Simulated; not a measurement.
# LaS, PBE: a self-consistent calculation at fixed positions

Program: an electronic-structure code (development build), plane waves with its own PAW datasets. The cell is a known structure type with other elements put in, at an estimated volume. It was generated, and needn't be a real material.

## Input

Lengths are in Å, energies in eV and positions fractional. Keys for the starting density, mixing and convergence are left out.

```yaml
crystal:
  lattice:
    - [0.0, 2.889522, 2.889522]
    - [2.889522, 0.0, 2.889522]
    - [2.889522, 2.889522, 0.0]
  atoms:
    - { symbol: La, position: [0.0, 0.0, 0.0] }
    - { symbol: S, position: [0.5, 0.5, 0.5] }
kpoints:
  mp_grid: { grid: [5, 5, 5], shift: [0.0, 0.0, 0.0] }
magnetization:
  spin_polarized: false
scf:
  occupations: { method: fermi_dirac, width: 0.1444 }
  lower_state_search: "off"
hamiltonian:
  pseudopotentials: { kind: paw }
  xc: pbe
basis:
  ecutwfc: 420
```

## Result

- Free energy: -7156.5145 eV per cell, -3578.2573 eV per atom (its zero depends on the PAW datasets)
- Energy extrapolated to zero smearing: -7156.4810 eV per cell
- Valence electrons: 17
- k-points at the start of the run: 10
- Spin: not polarised

Electrons near each atom are the smooth valence density's integral over a sphere (radii in Å: La 1.40, S 1.32). The spheres may overlap, only waves up to 11 Å⁻¹ are summed, and the values aren't ionic charges.

| Atom | Electrons |
|---|---|
| La 1 | 8.29 |
| S 2 | 5.49 |

Long-wave Fourier components of the smooth valence density, as its integral over the cell times exp(-iG·r), in electrons:

| h k l | d, Å | Re | Im |
|---|---|---|---|
| 0 0 1 | 3.337 | 1.60 | 0.00 |
| 0 1 0 | 3.337 | 1.60 | 0.00 |
| 1 0 0 | 3.337 | 1.60 | 0.00 |
| 1 1 1 | 3.337 | 1.60 | 0.00 |
| 0 1 1 | 2.889 | 6.25 | 0.00 |
| 1 0 1 | 2.889 | 6.25 | 0.00 |
| 1 1 0 | 2.889 | 6.25 | 0.00 |
| 0 1 -1 | 2.043 | 2.42 | 0.00 |
| 1 0 -1 | 2.043 | 2.42 | 0.00 |
| 1 1 2 | 2.043 | 2.42 | 0.00 |
| 1 -1 0 | 2.043 | 2.42 | 0.00 |
| 1 2 1 | 2.043 | 2.42 | 0.00 |
| 2 1 1 | 2.043 | 2.42 | 0.00 |
| 0 1 2 | 1.742 | 0.43 | 0.00 |

This state isn't known to be the ground state.
